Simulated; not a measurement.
# Br6K2Ti, HSE06: a self-consistent calculation at fixed positions

Program: an electronic-structure code (development build), plane waves with its own PAW datasets. The cell is a known structure type with other elements put in, at an estimated volume. It was generated, and needn't be a real material.

## Input

Lengths are in Å, energies in eV and positions fractional. Keys for the starting density, mixing and convergence are left out.

```yaml
crystal:
  lattice:
    - [0.0, 5.009817, 5.009817]
    - [5.009817, 0.0, 5.009817]
    - [5.009817, 5.009817, 0.0]
  atoms:
    - { symbol: Br, position: [0.76, 0.24, 0.24] }
    - { symbol: Br, position: [0.24, 0.76, 0.24] }
    - { symbol: Br, position: [0.24, 0.76, 0.76] }
    - { symbol: Br, position: [0.76, 0.24, 0.76] }
    - { symbol: Br, position: [0.24, 0.24, 0.76] }
    - { symbol: Br, position: [0.76, 0.76, 0.24] }
    - { symbol: K, position: [0.25, 0.25, 0.25] }
    - { symbol: K, position: [0.75, 0.75, 0.75] }
    - { symbol: Ti, position: [0.0, 0.0, 0.0] }
kpoints:
  mp_grid: { grid: [2, 2, 2], shift: [0, 0, 0] }
magnetization:
  spin_polarized: false
scf:
  occupations: { method: fermi_dirac }
hamiltonian:
  pseudopotentials: { kind: paw }
  xc: hse06
basis:
  ecutwfc: 420
```

## Result

The hybrid ran on the mesh above. Its free energy and density were then corrected to a 3×3×3 mesh, by adding the change that a PBE run showed between the two meshes.

- Free energy: -22300.0002 eV per cell, -2477.7778 eV per atom (its zero depends on the PAW datasets)
- Valence electrons: 72
- k-points at the start of the run: 3
- Spin: not polarised

Electrons near each atom are the smooth valence density's integral over a sphere (radii in Å: Br 1.40, K 1.40, Ti 1.40). The spheres may overlap, only waves up to 11 Å⁻¹ are summed, and the values aren't ionic charges.

| Atom | Electrons |
|---|---|
| Br 1 | 6.19 |
| Br 2 | 6.19 |
| Br 3 | 6.19 |
| Br 4 | 6.19 |
| Br 5 | 6.19 |
| Br 6 | 6.19 |
| K 7 | 7.80 |
| K 8 | 7.80 |
| Ti 9 | 11.19 |

Long-wave Fourier components of the smooth valence density, as the integral over the cell of the density times exp(-iG·r), in electrons:

| h k l | d, Å | Re | Im |
|---|---|---|---|
| 0 1 0 | 5.785 | 12.2 | 0.00 |
| 1 0 0 | 5.785 | 12.2 | 0.00 |
| 0 0 1 | 5.785 | 12.2 | 0.00 |
| 1 1 1 | 5.785 | 12.2 | 0.00 |
| 0 1 1 | 5.010 | 6.05 | 0.00 |
| 1 0 1 | 5.010 | 6.05 | 0.00 |
| 1 1 0 | 5.010 | 6.05 | 0.00 |
| 0 1 -1 | 3.542 | 12.0 | 0.00 |
| 1 0 -1 | 3.542 | 12.0 | 0.00 |
| 1 2 1 | 3.542 | 12.0 | 0.00 |
| 1 -1 0 | 3.542 | 12.0 | 0.00 |
| 2 1 1 | 3.542 | 12.0 | 0.00 |
| 1 1 2 | 3.542 | 12.0 | 0.00 |
| 0 2 1 | 3.021 | 6.78 | 0.00 |

This state isn't known to be the ground state.
